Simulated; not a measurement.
# RhO3La2, a composed functional: a self-consistent calculation at fixed positions

Program: an electronic-structure code (development build), plane waves with its own PAW datasets. The cell is a known structure type with other elements put in, at an estimated volume. It was generated, and needn't be a real material.

## Input

Lengths are in Å, energies in eV and positions fractional. Keys for the starting density, mixing and convergence are left out.

```yaml
crystal:
  lattice:
    - [2.568821, 2.422309, 0.0]
    - [2.568821, -2.422309, 0.0]
    - [1.631846, 0.0, -11.40885]
  atoms:
    - { symbol: Rh, position: [0.702, 0.702, 0.495], spin: 1.0 }
    - { symbol: O, position: [0.183, 0.183, 0.503] }
    - { symbol: O, position: [0.837, 0.837, 0.323] }
    - { symbol: La, position: [0.312, 0.312, 0.273] }
    - { symbol: La, position: [0.182, 0.182, 0.719] }
    - { symbol: O, position: [0.718, 0.718, 0.662] }
kpoints:
  mp_grid: { grid: [5, 5, 2], shift: [0, 0, 0] }
magnetization:
  spin_polarized: true
scf:
  occupations: { method: fermi_dirac }
hamiltonian:
  pseudopotentials: { kind: paw }
  xc: { preset: r2scan0, exx: 0.212 }
basis:
  ecutwfc: 500
```

## Result

- Free energy: -20650.6876 eV per cell, -3441.7813 eV per atom (its zero depends on the PAW datasets)
- Energy extrapolated to zero smearing: -20650.6761 eV per cell
- Valence electrons: 57
- k-points at the start of the run: 18
- Spin: collinear
- Total spin moment of the cell: about 2.1 μB

Electrons near each atom are the smooth valence density's integral over a sphere (radii in Å: Rh 1.40, O 0.95, La 1.40). The spheres may overlap, only waves up to 11 Å⁻¹ are summed, and the values aren't ionic charges. The spin moments are the program's own, from other spheres that don't overlap.

| Atom | Electrons | Spin moment, μB |
|---|---|---|
| Rh 1 | 16.21 | 0.95 |
| O 2 | 5.58 | 0.16 |
| O 3 | 5.74 | -0.02 |
| La 4 | 8.14 | 0.04 |
| La 5 | 8.14 | 0.09 |
| O 6 | 5.75 | -0.03 |

Long-wave Fourier components of the smooth valence density, as its integral over the cell times exp(-iG·r), in electrons:

| h k l | d, Å | Re | Im |
|---|---|---|---|
| 0 0 1 | 11.409 | -31.4 | -0.74 |
| 0 0 2 | 5.704 | -0.18 | -0.56 |
| 0 0 3 | 3.803 | -1.74 | 0.98 |
| 0 1 0 | 3.508 | 0.21 | 6.83 |
| 1 0 0 | 3.508 | 0.21 | 6.83 |
| 0 1 1 | 3.449 | 0.77 | -8.76 |
| 1 0 1 | 3.449 | 0.77 | -8.76 |
| 0 1 -1 | 3.265 | 0.72 | -9.86 |
| 1 0 -1 | 3.265 | 0.72 | -9.86 |
| 0 1 2 | 3.127 | -2.78 | 10.4 |
| 1 0 2 | 3.127 | -2.78 | 10.4 |
| 0 1 -2 | 2.866 | -2.15 | 6.54 |
| 1 0 -2 | 2.866 | -2.15 | 6.54 |
| 0 0 4 | 2.852 | 16.8 | 0.86 |

This state isn't known to be the ground state.
